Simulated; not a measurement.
# InKRb2F6, a composed functional: a self-consistent calculation at fixed positions

Program: an electronic-structure code (development build), plane waves with its own PAW datasets. The cell is strained, with displaced atoms. It was generated, and needn't be a real material.

## Input

Lengths are in Å, energies in eV and positions fractional. Keys for the starting density, mixing and convergence are left out.

```yaml
crystal:
  lattice:
    - [-0.011298, 4.562297, 4.42163]
    - [4.41745, 0.039098, 4.371235]
    - [4.430839, 4.525291, 0.025709]
  atoms:
    - { symbol: In, position: [0.018188, 0.001534, 0.000788] }
    - { symbol: K, position: [0.494109, 0.509818, 0.49986] }
    - { symbol: Rb, position: [0.249894, 0.25208, 0.238541] }
    - { symbol: Rb, position: [0.749855, 0.747932, 0.74682] }
    - { symbol: F, position: [0.207009, 0.221698, 0.786227] }
    - { symbol: F, position: [0.777016, 0.758641, 0.244094] }
    - { symbol: F, position: [0.764849, 0.240112, 0.216997] }
    - { symbol: F, position: [0.231324, 0.781239, 0.770905] }
    - { symbol: F, position: [0.235306, 0.758679, 0.233751] }
    - { symbol: F, position: [0.770043, 0.229559, 0.765782] }
kpoints:
  mp_grid: { grid: [2, 2, 2], shift: [0, 0, 0] }
magnetization:
  spin_polarized: false
scf:
  occupations: { method: fermi_dirac, width: 0.0664 }
hamiltonian:
  pseudopotentials: { kind: paw }
  xc: { preset: r2scan0, exx: 0.164 }
basis:
  ecutwfc: 500
```

## Result

The hybrid ran on the mesh above. Its free energy and density were then corrected to a 4×4×4 mesh, by adding the change that an r2SCAN run showed between the two meshes.

- Free energy: -18578.0263 eV per cell, -1857.8026 eV per atom (its zero depends on the PAW datasets)
- Valence electrons: 82
- k-points at the start of the run: 8
- Spin: not polarised

Electrons near each atom are the smooth valence density's integral over a sphere (radii in Å: In 1.40, K 1.40, Rb 1.40, F 0.96). The spheres may overlap, only waves up to 11 Å⁻¹ are summed, and the values aren't ionic charges.

| Atom | Electrons |
|---|---|
| In 1 | 12.22 |
| K 2 | 8.00 |
| Rb 3 | 7.44 |
| Rb 4 | 7.44 |
| F 5 | 6.87 |
| F 6 | 6.76 |
| F 7 | 6.78 |
| F 8 | 6.79 |
| F 9 | 6.78 |
| F 10 | 6.74 |

Long-wave Fourier components of the smooth valence density, as its integral over the cell times exp(-iG·r), in electrons:

| h k l | d, Å | Re | Im |
|---|---|---|---|
| 1 0 0 | 5.170 | 8.75 | -1.19 |
| 1 1 1 | 5.152 | 9.63 | -1.03 |
| 0 0 1 | 5.114 | 8.70 | -0.13 |
| 0 1 0 | 5.093 | 7.34 | 0.37 |
| 1 0 1 | 4.524 | 17.2 | -1.20 |
| 0 1 1 | 4.430 | 17.6 | -0.67 |
| 1 1 0 | 4.383 | 17.7 | -3.12 |
| 2 1 1 | 3.175 | 11.7 | -2.18 |
| 1 1 2 | 3.166 | 11.4 | -1.73 |
| 1 -1 0 | 3.164 | 11.0 | -0.69 |
| 1 0 -1 | 3.124 | 11.6 | -2.51 |
| 0 1 -1 | 3.121 | 11.0 | -4.08 |
| 1 2 1 | 3.107 | 11.4 | -0.36 |
| 2 0 1 | 2.729 | 2.26 | -1.85 |

This state isn't known to be the ground state.
